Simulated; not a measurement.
# Ag2Zr2, a composed functional: a self-consistent calculation at fixed positions

Program: an electronic-structure code (development build), plane waves with its own PAW datasets. The cell is a slab in vacuum. It was generated, and needn't be a real material.

## Input

Lengths are in Å, energies in eV and positions fractional. Keys for the starting density, mixing and convergence are left out.

```yaml
crystal:
  lattice:
    - [3.379549, 0.0, 0.0]
    - [0.011344, -6.400916, 0.0]
    - [0.0, 0.0, 10.750856]
  atoms:
    - { symbol: Ag, position: [0.002319, 0.055048, 0.079278] }
    - { symbol: Ag, position: [0.48833, 0.922098, 0.235988] }
    - { symbol: Zr, position: [0.045563, 0.63829, 0.076173] }
    - { symbol: Zr, position: [0.49034, 0.340162, 0.248981] }
kpoints:
  mp_grid: { grid: [5, 3, 1], shift: [0.0, 0.0, 0.0] }
magnetization:
  spin_polarized: false
scf:
  occupations: { method: fermi_dirac }
  lower_state_search: "off"
hamiltonian:
  pseudopotentials: { kind: paw }
  xc: { exchange: rpbe, correlation: pbe }
basis:
  ecutwfc: 420
```

## Result

- Free energy: -23574.1063 eV per cell, -5893.5266 eV per atom (its zero depends on the PAW datasets)
- Energy extrapolated to zero smearing: -23574.0340 eV per cell
- Valence electrons: 62
- k-points at the start of the run: 8
- Spin: not polarised

Electrons near each atom are the smooth valence density's integral over a sphere (radii in Å: Ag 1.40, Zr 1.40). The spheres may overlap, only waves up to 11 Å⁻¹ are summed, and the values aren't ionic charges.

| Atom | Electrons |
|---|---|
| Ag 1 | 18.18 |
| Ag 2 | 18.19 |
| Zr 3 | 9.91 |
| Zr 4 | 9.90 |

Long-wave Fourier components of the smooth valence density, as its integral over the cell times exp(-iG·r), in electrons:

| h k l | d, Å | Re | Im |
|---|---|---|---|
| 0 0 1 | 10.751 | 27.8 | -43.5 |
| 0 1 0 | 6.401 | 19.7 | 1.47 |
| 0 1 1 | 5.500 | 10.2 | -12.3 |
| 0 1 -1 | 5.500 | 9.00 | 16.0 |
| 0 0 2 | 5.375 | -11.4 | -24.8 |
| 0 1 2 | 4.116 | -2.19 | -9.40 |
| 0 1 -2 | 4.116 | -5.69 | 10.1 |
| 0 0 3 | 3.584 | -2.11 | -0.42 |
| 1 0 0 | 3.380 | -0.21 | -3.43 |
| 1 0 1 | 3.224 | 13.2 | 8.34 |
| 1 0 -1 | 3.224 | 17.8 | -12.0 |
| 0 2 0 | 3.200 | 13.8 | 2.04 |
| 0 1 3 | 3.127 | -2.63 | -1.64 |
| 0 1 -3 | 3.127 | -2.16 | -0.70 |

This state isn't known to be the ground state.
